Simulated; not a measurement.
# Os7GaGd4, PBE: a self-consistent calculation at fixed positions

Program: an electronic-structure code (development build), plane waves with its own PAW datasets. The cell is a crystal's, with a point defect. It was generated, and needn't be a real material.

## Input

Lengths are in Å, energies in eV and positions fractional. Keys for the starting density, mixing and convergence are left out.

```yaml
crystal:
  lattice:
    - [5.34675, 0.125745, 0.028765]
    - [-2.564476, 4.729088, -0.082017]
    - [0.047795, -0.129767, 9.103498]
  atoms:
    - { symbol: Os, position: [0.003614, 0.031909, 0.001878] }
    - { symbol: Os, position: [0.945738, 0.001866, 0.492164] }
    - { symbol: Os, position: [0.881233, 0.705615, 0.25183] }
    - { symbol: Os, position: [0.208212, 0.897684, 0.757644] }
    - { symbol: Ga, position: [0.33675, 0.117779, 0.277322] }
    - { symbol: Os, position: [0.178344, 0.342246, 0.733422] }
    - { symbol: Os, position: [0.858788, 0.193293, 0.237935] }
    - { symbol: Os, position: [0.720173, 0.876041, 0.766282] }
    - { symbol: Gd, position: [0.36218, 0.675074, 0.068918] }
    - { symbol: Gd, position: [0.682079, 0.334792, 0.563379] }
    - { symbol: Gd, position: [0.366332, 0.69945, 0.447403] }
    - { symbol: Gd, position: [0.671134, 0.347109, 0.939825] }
kpoints:
  mp_grid: { grid: [4, 4, 2], shift: [0.0, 0.0, 0.0] }
magnetization:
  spin_polarized: false
scf:
  occupations: { method: fermi_dirac }
  lower_state_search: "off"
hamiltonian:
  pseudopotentials: { kind: paw }
  xc: pbe
basis:
  ecutwfc: 420
```

## Result

- Free energy: -120776.9667 eV per cell, -10064.7472 eV per atom (its zero depends on the PAW datasets)
- Energy extrapolated to zero smearing: -120775.3995 eV per cell
- Valence electrons: 197
- k-points at the start of the run: 20
- Spin: not polarised

Electrons near each atom are the smooth valence density's integral over a sphere (radii in Å: Os 1.40, Ga 1.40, Gd 1.40). The spheres may overlap, only waves up to 11 Å⁻¹ are summed, and the values aren't ionic charges.

| Atom | Electrons |
|---|---|
| Os 1 | 14.90 |
| Os 2 | 14.90 |
| Os 3 | 14.87 |
| Os 4 | 14.87 |
| Ga 5 | 12.35 |
| Os 6 | 14.84 |
| Os 7 | 14.85 |
| Os 8 | 14.92 |
| Gd 9 | 15.92 |
| Gd 10 | 15.99 |
| Gd 11 | 15.98 |
| Gd 12 | 15.93 |

Long-wave Fourier components of the smooth valence density, as its integral over the cell times exp(-iG·r), in electrons:

| h k l | d, Å | Re | Im |
|---|---|---|---|
| 0 0 1 | 9.100 | -0.97 | 1.96 |
| 0 1 0 | 4.787 | 20.2 | -1.67 |
| 1 0 0 | 4.760 | 11.3 | 5.80 |
| 1 -1 0 | 4.575 | 7.40 | 5.90 |
| 0 0 2 | 4.550 | -6.97 | 1.69 |
| 0 1 -1 | 4.287 | -7.05 | -1.10 |
| 1 0 -1 | 4.225 | -1.21 | 3.01 |
| 1 0 1 | 4.211 | 3.73 | -3.93 |
| 0 1 1 | 4.187 | 3.69 | 0.00 |
| 1 -1 1 | 4.127 | 0.79 | 4.60 |
| 1 -1 -1 | 4.050 | 4.39 | -5.87 |
| 0 1 -2 | 3.346 | -9.38 | -6.94 |
| 1 0 -2 | 3.296 | -12.1 | 9.60 |
| 1 0 2 | 3.283 | -12.8 | 5.21 |

This state isn't known to be the ground state.
